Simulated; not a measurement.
# Cu4Te6Hf2, a composed functional: a self-consistent calculation at fixed positions

Program: an electronic-structure code (development build), plane waves with its own PAW datasets. The cell matches entry 1540222 of the Crystallography Open Database, at 1.000 times its volume per atom.

## Input

Lengths are in Å, energies in eV and positions fractional. Keys for the starting density, mixing and convergence are left out.

```yaml
crystal:
  lattice:
    - [10.09433674, 2.02706762, 0.0]
    - [10.09433674, -2.02706762, 0.0]
    - [0.89944, 0.0, -7.15996885]
  atoms:
    - { symbol: Cu, position: [0.95292, 0.95292, 0.15249] }
    - { symbol: Cu, position: [0.04708, 0.04708, 0.84751] }
    - { symbol: Te, position: [0.41779, 0.41779, 0.36739] }
    - { symbol: Te, position: [0.58221, 0.58221, 0.63261] }
    - { symbol: Te, position: [0.24833, 0.24833, 0.78522] }
    - { symbol: Te, position: [0.75167, 0.75167, 0.21478] }
    - { symbol: Cu, position: [0.28786, 0.28786, 0.42929] }
    - { symbol: Cu, position: [0.71214, 0.71214, 0.57071] }
    - { symbol: Te, position: [0.91672, 0.91672, 0.82037] }
    - { symbol: Te, position: [0.08328, 0.08328, 0.17963] }
    - { symbol: Hf, position: [0.35375, 0.35375, 0.05456] }
    - { symbol: Hf, position: [0.64625, 0.64625, 0.94544] }
kpoints:
  mp_grid: { grid: [5, 5, 3], shift: [0.5, 0.5, 0.0] }
magnetization:
  spin_polarized: true
scf:
  occupations: { method: fermi_dirac }
hamiltonian:
  pseudopotentials: { kind: paw }
  xc:
    exchange: { pbe: { weight: 1.0, kappa: 1.196, mu: 0.2412 } }
    correlation: { pbe: 1.0 }
basis:
  ecutwfc: 420
```

## Result

- Free energy: -100115.7464 eV per cell, -8342.9789 eV per atom (its zero depends on the PAW datasets)
- Energy extrapolated to zero smearing: -100115.7282 eV per cell
- Valence electrons: 224
- k-points at the start of the run: 24
- Spin: collinear, with every site's spin moment under 0.01 μB

Electrons near each atom are the smooth valence density's integral over a sphere (radii in Å: Cu 1.40, Te 1.40, Hf 1.40). The spheres may overlap, only waves up to 11 Å⁻¹ are summed, and the values aren't ionic charges.

| Atom | Electrons |
|---|---|
| Cu 1 | 18.63 |
| Cu 2 | 18.63 |
| Te 3 | 14.27 |
| Te 4 | 14.27 |
| Te 5 | 14.25 |
| Te 6 | 14.25 |
| Cu 7 | 18.59 |
| Cu 8 | 18.59 |
| Te 9 | 14.27 |
| Te 10 | 14.27 |
| Hf 11 | 23.91 |
| Hf 12 | 23.91 |

Long-wave Fourier components of the smooth valence density, as the integral over the cell of the density times exp(-iG·r), in electrons:

| h k l | d, Å | Re | Im |
|---|---|---|---|
| 1 1 0 | 10.016 | -14.8 | 0.00 |
| 0 0 1 | 7.160 | 32.3 | 0.00 |
| 1 1 1 | 6.202 | 58.8 | 0.00 |
| 1 1 -1 | 5.509 | -10.0 | 0.00 |
| 2 2 0 | 5.008 | -4.60 | 0.00 |
| 2 2 1 | 4.367 | -34.2 | 0.00 |
| 0 1 0 | 3.974 | -1.07 | 0.00 |
| 1 0 0 | 3.974 | -1.07 | 0.00 |
| 2 2 -1 | 3.883 | -37.2 | 0.00 |
| 0 0 2 | 3.580 | 3.52 | 0.00 |
| 1 1 2 | 3.513 | -26.2 | 0.00 |
| 0 1 1 | 3.511 | 9.95 | 0.00 |
| 1 0 1 | 3.511 | 9.95 | 0.00 |
| 1 2 0 | 3.465 | 73.6 | 0.00 |

This state isn't known to be the ground state.
